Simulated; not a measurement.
# CS4, r2SCAN: a self-consistent calculation at fixed positions

Program: an electronic-structure code (development build), plane waves with its own PAW datasets. The system is an isolated atom, molecule or cluster in a periodic box.

## Input

Lengths are in Å, energies in eV and positions fractional. Keys for the starting density, mixing and convergence are left out.

```yaml
crystal:
  lattice:
    - [10.454713, 0.0, 0.0]
    - [0.0, 10.454713, 0.0]
    - [0.0, 0.0, 10.454713]
  atoms:
    - { symbol: C, position: [0.5, 0.5, 0.5] }
    - { symbol: S, position: [0.594604858, 0.594604858, 0.594604858] }
    - { symbol: S, position: [0.594604858, 0.405395142, 0.405395142] }
    - { symbol: S, position: [0.405395142, 0.594604858, 0.405395142] }
    - { symbol: S, position: [0.405395142, 0.405395142, 0.594604858] }
kpoints:
  mp_grid: { grid: [1, 1, 1], shift: [0.0, 0.0, 0.0] }
magnetization:
  spin_polarized: false
scf:
  occupations: { method: fermi_dirac, width: 0.0762 }
  lower_state_search: "off"
hamiltonian:
  pseudopotentials: { kind: paw }
  xc: r2scan
basis:
  ecutwfc: 500
```

## Result

- Free energy: -3868.7847 eV per cell, -773.7569 eV per atom (its zero depends on the PAW datasets)
- Energy extrapolated to zero smearing: -3868.6392 eV per cell
- Valence electrons: 28
- k-points at the start of the run: 1
- Spin: not polarised

Electrons near each atom are the smooth valence density's integral over a sphere (radii in Å: C 1.06, S 1.32). The spheres may overlap, only waves up to 11 Å⁻¹ are summed, and the values aren't ionic charges.

| Atom | Electrons |
|---|---|
| C 1 | 4.71 |
| S 2 | 5.36 |
| S 3 | 5.36 |
| S 4 | 5.36 |
| S 5 | 5.36 |

Long-wave Fourier components of the smooth valence density, as its integral over the cell times exp(-iG·r), in electrons:

| h k l | d, Å | Re | Im |
|---|---|---|---|
| 0 0 1 | 10.455 | -22.3 | 0.00 |
| 0 1 0 | 10.455 | -22.3 | 0.00 |
| 1 0 0 | 10.455 | -22.3 | 0.00 |
| 0 1 1 | 7.393 | 17.8 | 0.00 |
| 0 1 -1 | 7.393 | 17.8 | 0.00 |
| 1 0 1 | 7.393 | 17.8 | 0.00 |
| 1 0 -1 | 7.393 | 17.8 | 0.00 |
| 1 1 0 | 7.393 | 17.8 | 0.00 |
| 1 -1 0 | 7.393 | 17.8 | 0.00 |
| 1 1 1 | 6.036 | -14.3 | -3.28 |
| 1 1 -1 | 6.036 | -14.3 | 3.28 |
| 1 -1 1 | 6.036 | -14.3 | 3.28 |
| 1 -1 -1 | 6.036 | -14.3 | -3.28 |
| 0 0 2 | 5.227 | 10.0 | 0.00 |

This state isn't known to be the ground state.
